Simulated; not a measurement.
# GeI2Li2, Hartree-Fock: a self-consistent calculation at fixed positions

Program: an electronic-structure code (development build), plane waves with its own PAW datasets. The cell is a known structure type with other elements put in, at an estimated volume. It was generated, and needn't be a real material.

## Input

Lengths are in Å, energies in eV and positions fractional. Keys for the starting density, mixing and convergence are left out.

```yaml
crystal:
  lattice:
    - [4.063217, 0.0, 0.0]
    - [-2.031609, 3.51885, 0.0]
    - [0.0, 0.0, 9.921152]
  atoms:
    - { symbol: Ge, position: [0.0, 0.0, 0.5] }
    - { symbol: I, position: [0.3333, 0.6667, 0.84441] }
    - { symbol: I, position: [0.6667, 0.3333, 0.15559] }
    - { symbol: Li, position: [0.3333, 0.6667, 0.34534] }
    - { symbol: Li, position: [0.6667, 0.3333, 0.65466] }
kpoints:
  mp_grid: { grid: [3, 3, 1], shift: [0, 0, 0] }
magnetization:
  spin_polarized: false
scf:
  occupations: { method: fermi_dirac }
hamiltonian:
  pseudopotentials: { kind: paw }
  xc: hf
basis:
  ecutwfc: 420
```

## Result

The hybrid ran on the mesh above. Its free energy and density were then corrected to a 5×5×2 mesh, by adding the change that a PBE run showed between the two meshes.

- Free energy: -19563.3744 eV per cell, -3912.6749 eV per atom (its zero depends on the PAW datasets)
- Valence electrons: 54
- k-points at the start of the run: 4
- Spin: not polarised

Electrons near each atom are the smooth valence density's integral over a sphere (radii in Å: Ge 1.40, I 1.40, Li 1.40). The spheres may overlap, only waves up to 11 Å⁻¹ are summed, and the values aren't ionic charges.

| Atom | Electrons |
|---|---|
| Ge 1 | 12.27 |
| I 2 | 15.05 |
| I 3 | 15.05 |
| Li 4 | 2.50 |
| Li 5 | 2.50 |

Long-wave Fourier components of the smooth valence density, as its integral over the cell times exp(-iG·r), in electrons:

| h k l | d, Å | Re | Im |
|---|---|---|---|
| 0 0 1 | 9.921 | 1.71 | 0.00 |
| 0 0 2 | 4.961 | -0.41 | 0.00 |
| 1 -1 0 | 3.519 | -3.28 | 0.00 |
| 1 0 0 | 3.519 | -3.23 | 0.00 |
| 0 1 0 | 3.519 | -3.23 | 0.00 |
| 1 -1 1 | 3.316 | -28.0 | 0.00 |
| 1 -1 -1 | 3.316 | -1.80 | 0.00 |
| 1 0 1 | 3.316 | -1.83 | 0.00 |
| 1 0 -1 | 3.316 | -27.9 | 0.00 |
| 0 1 1 | 3.316 | -27.9 | 0.00 |
| 0 1 -1 | 3.316 | -1.83 | 0.00 |
| 0 0 3 | 3.307 | -28.1 | 0.00 |
| 1 -1 2 | 2.870 | -4.73 | 0.00 |
| 1 -1 -2 | 2.870 | 31.9 | 0.00 |

This state isn't known to be the ground state.
